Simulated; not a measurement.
# P4Ta4, PBE: a self-consistent calculation at fixed positions

Program: an electronic-structure code (development build), plane waves with its own PAW datasets. The cell is a slab in vacuum. It was generated, and needn't be a real material.

## Input

Lengths are in Å, energies in eV and positions fractional. Keys for the starting density, mixing and convergence are left out.

```yaml
crystal:
  lattice:
    - [3.737018, 0.0, 0.0]
    - [1.880112, 3.16823, 0.0]
    - [0.0, 0.0, 28.03470528]
  atoms:
    - { symbol: P, position: [0.547272, 0.644397, 0.30319563] }
    - { symbol: P, position: [0.889494, 0.914982, 0.42758434] }
    - { symbol: P, position: [0.166334, 0.338953, 0.52741552] }
    - { symbol: P, position: [0.417082, 0.733633, 0.64151693] }
    - { symbol: Ta, position: [0.219592, 0.300478, 0.36290549] }
    - { symbol: Ta, position: [0.538534, 0.601556, 0.4792342] }
    - { symbol: Ta, position: [0.891871, 0.986848, 0.59390793] }
    - { symbol: Ta, position: [0.218943, 0.256358, 0.69680438] }
kpoints:
  mp_grid: { grid: [6, 6, 1], shift: [0.5, 0.0, 0.0] }
magnetization:
  spin_polarized: false
scf:
  occupations: { method: fermi_dirac }
  lower_state_search: "off"
hamiltonian:
  pseudopotentials: { kind: paw }
  xc: pbe
efield:
  axis: 3
  dipole_correction: true
  amplitude: 0.03
basis:
  ecutwfc: 420
```

## Result

- Free energy: -42749.4639 eV per cell, -5343.6830 eV per atom (its zero depends on the PAW datasets)
- Energy extrapolated to zero smearing: -42749.3570 eV per cell
- Valence electrons: 72
- k-points at the start of the run: 18
- Spin: not polarised

Electrons near each atom are the smooth valence density's integral over a sphere (radii in Å: P 1.39, Ta 1.40). The spheres may overlap, only waves up to 11 Å⁻¹ are summed, and the values aren't ionic charges.

| Atom | Electrons |
|---|---|
| P 1 | 4.24 |
| P 2 | 4.77 |
| P 3 | 4.84 |
| P 4 | 5.33 |
| Ta 5 | 10.81 |
| Ta 6 | 11.22 |
| Ta 7 | 11.22 |
| Ta 8 | 10.91 |

Long-wave Fourier components of the smooth valence density, as its integral over the cell times exp(-iG·r), in electrons:

| h k l | d, Å | Re | Im |
|---|---|---|---|
| 0 0 1 | 28.035 | -50.1 | 5.72 |
| 0 0 2 | 14.017 | 7.81 | -3.32 |
| 0 0 3 | 9.345 | 14.5 | -3.24 |
| 0 0 4 | 7.009 | -7.00 | 4.29 |
| 0 0 5 | 5.607 | -7.12 | 0.79 |
| 0 0 6 | 4.673 | 8.30 | -2.47 |
| 0 0 7 | 4.005 | -1.74 | -5.22 |
| 0 0 8 | 3.504 | 1.08 | 15.8 |
| 1 1 0 | 3.224 | -3.52 | -2.34 |
| 1 0 0 | 3.214 | 0.24 | -8.45 |
| 1 1 1 | 3.203 | -2.86 | 1.76 |
| 1 1 -1 | 3.203 | -0.20 | 0.28 |
| 1 0 1 | 3.193 | 1.40 | 6.52 |
| 1 0 -1 | 3.193 | -0.98 | -1.64 |

This state isn't known to be the ground state.
